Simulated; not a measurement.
# O6Ba2MoMn, a composed functional: a self-consistent calculation at fixed positions

Program: an electronic-structure code (development build), plane waves with its own PAW datasets. The cell is strained, with displaced atoms. It was generated, and needn't be a real material.

## Input

Lengths are in Å, energies in eV and positions fractional. Keys for the starting density, mixing and convergence are left out.

```yaml
crystal:
  lattice:
    - [-0.07693, 4.164999, 4.145291]
    - [3.977039, 0.045911, 4.02245]
    - [4.025138, 4.090257, -0.002188]
  atoms:
    - { symbol: O, position: [0.747874, 0.250885, 0.274914] }
    - { symbol: O, position: [0.246978, 0.751238, 0.262342] }
    - { symbol: O, position: [0.264243, 0.744046, 0.724056] }
    - { symbol: O, position: [0.758805, 0.269448, 0.715433] }
    - { symbol: O, position: [0.262881, 0.251215, 0.74266] }
    - { symbol: O, position: [0.729978, 0.730344, 0.268463] }
    - { symbol: Ba, position: [0.235703, 0.242779, 0.255987] }
    - { symbol: Ba, position: [0.755901, 0.752914, 0.758594] }
    - { symbol: Mo, position: [0.507596, 0.487614, 0.501897] }
    - { symbol: Mn, position: [0.016196, 0.991448, 0.990559] }
kpoints:
  mp_grid: { grid: [4, 4, 4], shift: [0.0, 0.0, 0.5] }
magnetization:
  spin_polarized: false
scf:
  occupations: { method: fermi_dirac, width: 0.0177 }
  lower_state_search: "off"
hamiltonian:
  pseudopotentials: { kind: paw }
  xc: { exchange: r2scan, correlation: pbe }
basis:
  ecutwfc: 500
```

## Result

- Free energy: -24218.5954 eV per cell, -2421.8595 eV per atom (its zero depends on the PAW datasets)
- Energy extrapolated to zero smearing: -24218.5896 eV per cell
- Valence electrons: 85
- k-points at the start of the run: 32
- Spin: not polarised

Electrons near each atom are the smooth valence density's integral over a sphere (radii in Å: O 0.95, Ba 1.40, Mo 1.40, Mn 1.40). The spheres may overlap, only waves up to 11 Å⁻¹ are summed, and the values aren't ionic charges.

| Atom | Electrons |
|---|---|
| O 1 | 5.77 |
| O 2 | 5.71 |
| O 3 | 5.75 |
| O 4 | 5.75 |
| O 5 | 5.74 |
| O 6 | 5.75 |
| Ba 7 | 7.39 |
| Ba 8 | 7.39 |
| Mo 9 | 13.60 |
| Mn 10 | 14.40 |

Long-wave Fourier components of the smooth valence density, as its integral over the cell times exp(-iG·r), in electrons:

| h k l | d, Å | Re | Im |
|---|---|---|---|
| 1 0 0 | 4.812 | 1.57 | -0.82 |
| 0 0 1 | 4.697 | -1.97 | 0.75 |
| 1 1 1 | 4.692 | -2.05 | -0.06 |
| 0 1 0 | 4.623 | 1.02 | -0.09 |
| 1 0 1 | 4.103 | 21.3 | -1.91 |
| 1 1 0 | 4.082 | 21.4 | -2.65 |
| 0 1 1 | 4.038 | 21.3 | 2.41 |
| 2 1 1 | 2.937 | 15.1 | -1.86 |
| 1 0 -1 | 2.916 | 15.0 | -2.36 |
| 1 -1 0 | 2.887 | 14.6 | -2.65 |
| 1 1 2 | 2.869 | 15.1 | 0.17 |
| 0 1 -1 | 2.853 | 14.7 | 1.41 |
| 1 2 1 | 2.828 | 14.4 | -0.18 |
| 2 1 0 | 2.503 | 4.79 | -1.15 |

This state isn't known to be the ground state.
